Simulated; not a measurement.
# Cr4V2C3, PBE: a self-consistent calculation at fixed positions

Program: an electronic-structure code (development build), plane waves with its own PAW datasets. The cell is a crystal's, with a point defect. It was generated, and needn't be a real material.

## Input

Lengths are in Å, energies in eV and positions fractional. Keys for the starting density, mixing and convergence are left out.

```yaml
crystal:
  lattice:
    - [2.835524, -0.061387, -0.024693]
    - [1.517608, -4.461394, -0.013671]
    - [0.060556, -0.001998, -7.312965]
  atoms:
    - { symbol: Cr, position: [0.153585, 0.732163, 0.924412] }
    - { symbol: Cr, position: [0.844237, 0.291573, 0.433091] }
    - { symbol: Cr, position: [0.869048, 0.281888, 0.076866] }
    - { symbol: Cr, position: [0.115284, 0.723322, 0.567819] }
    - { symbol: V, position: [0.406153, 0.164605, 0.73049] }
    - { symbol: V, position: [0.597098, 0.819034, 0.245065] }
    - { symbol: C, position: [0.218383, 0.505633, 0.254981] }
    - { symbol: C, position: [0.51333, 0.986176, 0.001724] }
    - { symbol: C, position: [0.495228, 0.993178, 0.491094] }
kpoints:
  mp_grid: { grid: [7, 4, 3], shift: [0.5, 0.0, 0.5] }
magnetization:
  spin_polarized: false
scf:
  occupations: { method: fermi_dirac }
  lower_state_search: "off"
hamiltonian:
  pseudopotentials: { kind: paw }
  xc: pbe
basis:
  ecutwfc: 420
```

## Result

- Free energy: -20089.1219 eV per cell, -2232.1247 eV per atom (its zero depends on the PAW datasets)
- Energy extrapolated to zero smearing: -20088.9989 eV per cell
- Valence electrons: 94
- k-points at the start of the run: 43
- Spin: not polarised

Electrons near each atom are the smooth valence density's integral over a sphere (radii in Å: Cr 1.40, V 1.40, C 1.06). The spheres may overlap, only waves up to 11 Å⁻¹ are summed, and the values aren't ionic charges.

| Atom | Electrons |
|---|---|
| Cr 1 | 14.09 |
| Cr 2 | 14.29 |
| Cr 3 | 14.12 |
| Cr 4 | 14.12 |
| V 5 | 12.66 |
| V 6 | 13.41 |
| C 7 | 3.98 |
| C 8 | 4.29 |
| C 9 | 4.35 |

Long-wave Fourier components of the smooth valence density, as its integral over the cell times exp(-iG·r), in electrons:

| h k l | d, Å | Re | Im |
|---|---|---|---|
| 0 0 1 | 7.312 | -1.84 | -3.96 |
| 0 1 0 | 4.428 | 4.38 | 1.42 |
| 0 1 1 | 3.787 | -0.43 | 5.72 |
| 0 1 -1 | 3.787 | 2.05 | -2.85 |
| 0 0 2 | 3.656 | 10.2 | -2.69 |
| 0 1 2 | 2.819 | -7.43 | -1.29 |
| 0 1 -2 | 2.819 | -2.20 | 0.86 |
| 1 1 0 | 2.734 | 3.81 | 0.74 |
| 1 0 0 | 2.664 | 5.81 | -0.96 |
| 1 1 1 | 2.574 | -14.6 | -1.85 |
| 1 1 -1 | 2.547 | 17.5 | -2.69 |
| 1 0 1 | 2.516 | 17.0 | -1.15 |
| 1 0 -1 | 2.491 | -17.1 | -0.95 |
| 0 0 3 | 2.437 | -0.51 | 1.96 |

This state isn't known to be the ground state.
